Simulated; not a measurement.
# Hg2CuHfCa2Au2Bi2, r2SCAN: a self-consistent calculation at fixed positions

Program: an electronic-structure code (development build), plane waves with its own PAW datasets. The cell is a stack of two films. It was generated, and needn't be a real material.

## Input

Lengths are in Å, energies in eV and positions fractional. Keys for the starting density, mixing and convergence are left out.

```yaml
crystal:
  lattice:
    - [4.869531, 0.084846, 0.088292]
    - [2.361286, -4.12127, 0.021309]
    - [0.221739, 0.066226, 12.118942]
  atoms:
    - { symbol: Hg, position: [0.373317, 0.756831, 0.127689] }
    - { symbol: Hg, position: [0.052357, 0.412843, 0.042977] }
    - { symbol: Cu, position: [0.045027, 0.42389, 0.290553] }
    - { symbol: Hf, position: [0.709992, 0.086508, 0.20811] }
    - { symbol: Ca, position: [0.522436, 0.848464, 0.42802] }
    - { symbol: Ca, position: [0.879106, 0.175637, 0.744369] }
    - { symbol: Au, position: [0.876286, 0.17522, 0.511298] }
    - { symbol: Au, position: [0.193336, 0.511317, 0.826155] }
    - { symbol: Bi, position: [0.219258, 0.517491, 0.592609] }
    - { symbol: Bi, position: [0.534373, 0.849503, 0.906485] }
kpoints:
  mp_grid: { grid: [4, 4, 2], shift: [0.0, 0.5, 0.5] }
magnetization:
  spin_polarized: false
scf:
  occupations: { method: fermi_dirac, width: 0.0166 }
  lower_state_search: "off"
hamiltonian:
  pseudopotentials: { kind: paw }
  xc: r2scan
basis:
  ecutwfc: 500
```

## Result

- Free energy: -104813.5283 eV per cell, -10481.3528 eV per atom (its zero depends on the PAW datasets)
- Energy extrapolated to zero smearing: -104813.5254 eV per cell
- Valence electrons: 173
- k-points at the start of the run: 16
- Spin: not polarised

Electrons near each atom are the smooth valence density's integral over a sphere (radii in Å: Hg 1.40, Cu 1.40, Hf 1.40, Ca 1.40, Au 1.40, Bi 1.40). The spheres may overlap, only waves up to 11 Å⁻¹ are summed, and the values aren't ionic charges.

| Atom | Electrons |
|---|---|
| Hg 1 | 18.75 |
| Hg 2 | 18.65 |
| Cu 3 | 18.33 |
| Hf 4 | 23.67 |
| Ca 5 | 8.48 |
| Ca 6 | 8.51 |
| Au 7 | 17.92 |
| Au 8 | 17.98 |
| Bi 9 | 12.94 |
| Bi 10 | 12.94 |

Long-wave Fourier components of the smooth valence density, as its integral over the cell times exp(-iG·r), in electrons:

| h k l | d, Å | Re | Im |
|---|---|---|---|
| 0 0 1 | 12.113 | 15.1 | -22.7 |
| 0 0 2 | 6.056 | -7.31 | -12.3 |
| 1 0 0 | 4.265 | 20.1 | -6.52 |
| 0 1 0 | 4.162 | -14.6 | -13.7 |
| 1 1 0 | 4.138 | -11.7 | 7.24 |
| 1 0 1 | 4.070 | 5.95 | -11.0 |
| 0 0 3 | 4.037 | -33.2 | 12.5 |
| 1 0 -1 | 3.977 | -27.3 | -15.3 |
| 0 1 -1 | 3.948 | -2.10 | 29.2 |
| 1 1 1 | 3.947 | -25.2 | 3.86 |
| 0 1 1 | 3.924 | -12.3 | 3.59 |
| 1 1 -1 | 3.885 | -11.4 | -11.1 |
| 1 0 2 | 3.549 | -1.84 | -6.04 |
| 1 1 2 | 3.458 | 4.92 | -52.8 |

This state isn't known to be the ground state.
